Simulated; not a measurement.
# Zn4La2, HSE06: a self-consistent calculation at fixed positions

Program: an electronic-structure code (development build), plane waves with its own PAW datasets. The cell is strained, with displaced atoms. It was generated, and needn't be a real material.

## Input

Lengths are in Å, energies in eV and positions fractional. Keys for the starting density, mixing and convergence are left out.

```yaml
crystal:
  lattice:
    - [-2.321477, 3.812839, 3.87972]
    - [4.681943, 0.053618, -0.029159]
    - [2.408777, 3.872261, -3.885424]
  atoms:
    - { symbol: Zn, position: [0.228445, 0.144956, 0.88833] }
    - { symbol: Zn, position: [0.614697, 0.247595, 0.27635] }
    - { symbol: Zn, position: [0.813978, 0.870588, 0.080438] }
    - { symbol: Zn, position: [0.398381, 0.854097, 0.747546] }
    - { symbol: La, position: [0.819044, 0.607344, 0.684896] }
    - { symbol: La, position: [0.234648, 0.457975, 0.33662] }
kpoints:
  mp_grid: { grid: [2, 3, 2], shift: [0, 0, 0] }
magnetization:
  spin_polarized: false
scf:
  occupations: { method: fermi_dirac }
hamiltonian:
  pseudopotentials: { kind: paw }
  xc: hse06
basis:
  ecutwfc: 420
```

## Result

The hybrid ran on the mesh above. Its free energy and density were then corrected to a 4×5×4 mesh, by adding the change that a PBE run showed between the two meshes.

- Free energy: -25786.5498 eV per cell, -4297.7583 eV per atom (its zero depends on the PAW datasets)
- Valence electrons: 70
- k-points at the start of the run: 8
- Spin: not polarised

Electrons near each atom are the smooth valence density's integral over a sphere (radii in Å: Zn 1.40, La 1.40). The spheres may overlap, only waves up to 11 Å⁻¹ are summed, and the values aren't ionic charges.

| Atom | Electrons |
|---|---|
| Zn 1 | 11.34 |
| Zn 2 | 11.23 |
| Zn 3 | 11.29 |
| Zn 4 | 11.26 |
| La 5 | 8.15 |
| La 6 | 8.16 |

Long-wave Fourier components of the smooth valence density, as its integral over the cell times exp(-iG·r), in electrons:

| h k l | d, Å | Re | Im |
|---|---|---|---|
| 0 0 1 | 5.455 | 8.48 | 2.36 |
| 1 0 0 | 5.448 | -6.97 | -0.76 |
| 0 1 1 | 4.038 | 1.47 | 8.19 |
| 1 -1 -1 | 4.027 | 9.28 | 1.11 |
| 0 1 0 | 3.983 | 8.41 | -0.49 |
| 1 -1 0 | 3.958 | 4.00 | -5.91 |
| 1 0 -1 | 3.868 | -8.34 | 0.24 |
| 1 0 1 | 3.842 | 17.2 | 0.53 |
| 1 -1 -2 | 2.809 | 14.3 | 6.14 |
| 0 1 2 | 2.808 | 18.6 | 1.35 |
| 1 1 1 | 2.791 | 19.5 | -9.02 |
| 2 -1 -1 | 2.780 | -13.8 | 3.89 |
| 1 1 0 | 2.778 | -8.01 | 1.39 |
| 0 1 -1 | 2.753 | 21.2 | -4.52 |

This state isn't known to be the ground state.
